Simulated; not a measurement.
# O, r2SCAN: a self-consistent calculation at fixed positions

Program: an electronic-structure code (development build), plane waves with its own PAW datasets. The system is an isolated atom, molecule or cluster in a periodic box.

## Input

Lengths are in Å, energies in eV and positions fractional. Keys for the starting density, mixing and convergence are left out.

```yaml
crystal:
  lattice:
    - [10.34307, 0.0, 0.0]
    - [0.0, 8.393054, 0.0]
    - [0.0, 0.0, 11.002249]
  atoms:
    - { symbol: O, position: [0.573888, 0.696975, 0.110488] }
kpoints:
  mp_grid: { grid: [1, 1, 1], shift: [0.0, 0.0, 0.0] }
magnetization:
  spin_polarized: false
scf:
  occupations: { method: fermi_dirac }
  lower_state_search: "off"
hamiltonian:
  pseudopotentials: { kind: paw }
  xc: r2scan
basis:
  ecutwfc: 500
```

## Result

- Free energy: -560.6442 eV per cell, -560.6442 eV per atom (its zero depends on the PAW datasets)
- Energy extrapolated to zero smearing: -560.4532 eV per cell
- Valence electrons: 6
- k-points at the start of the run: 1
- Spin: not polarised

Electrons near each atom are the smooth valence density's integral over a sphere (radii in Å: O 0.95). The spheres may overlap, only waves up to 11 Å⁻¹ are summed, and the values aren't ionic charges.

| Atom | Electrons |
|---|---|
| O 1 | 5.02 |

Long-wave Fourier components of the smooth valence density, as its integral over the cell times exp(-iG·r), in electrons:

| h k l | d, Å | Re | Im |
|---|---|---|---|
| 0 0 1 | 11.002 | 4.48 | -3.73 |
| 1 0 0 | 10.343 | -5.19 | 2.60 |
| 0 1 0 | 8.393 | -1.87 | 5.40 |
| 1 0 1 | 7.536 | -2.26 | 5.17 |
| 1 0 -1 | 7.536 | -5.49 | -1.29 |
| 0 1 1 | 6.673 | 1.96 | 5.19 |
| 0 1 -1 | 6.673 | -4.75 | 2.87 |
| 1 1 0 | 6.517 | -0.72 | -5.48 |
| 1 -1 0 | 6.517 | 3.96 | 3.86 |
| 1 1 1 | 5.607 | -3.95 | -3.65 |
| 1 1 -1 | 5.607 | 2.87 | -4.55 |
| 1 -1 1 | 5.607 | 5.36 | 0.42 |
| 1 -1 -1 | 5.607 | 0.55 | 5.35 |
| 0 0 2 | 5.501 | 0.97 | -5.27 |

This state isn't known to be the ground state.
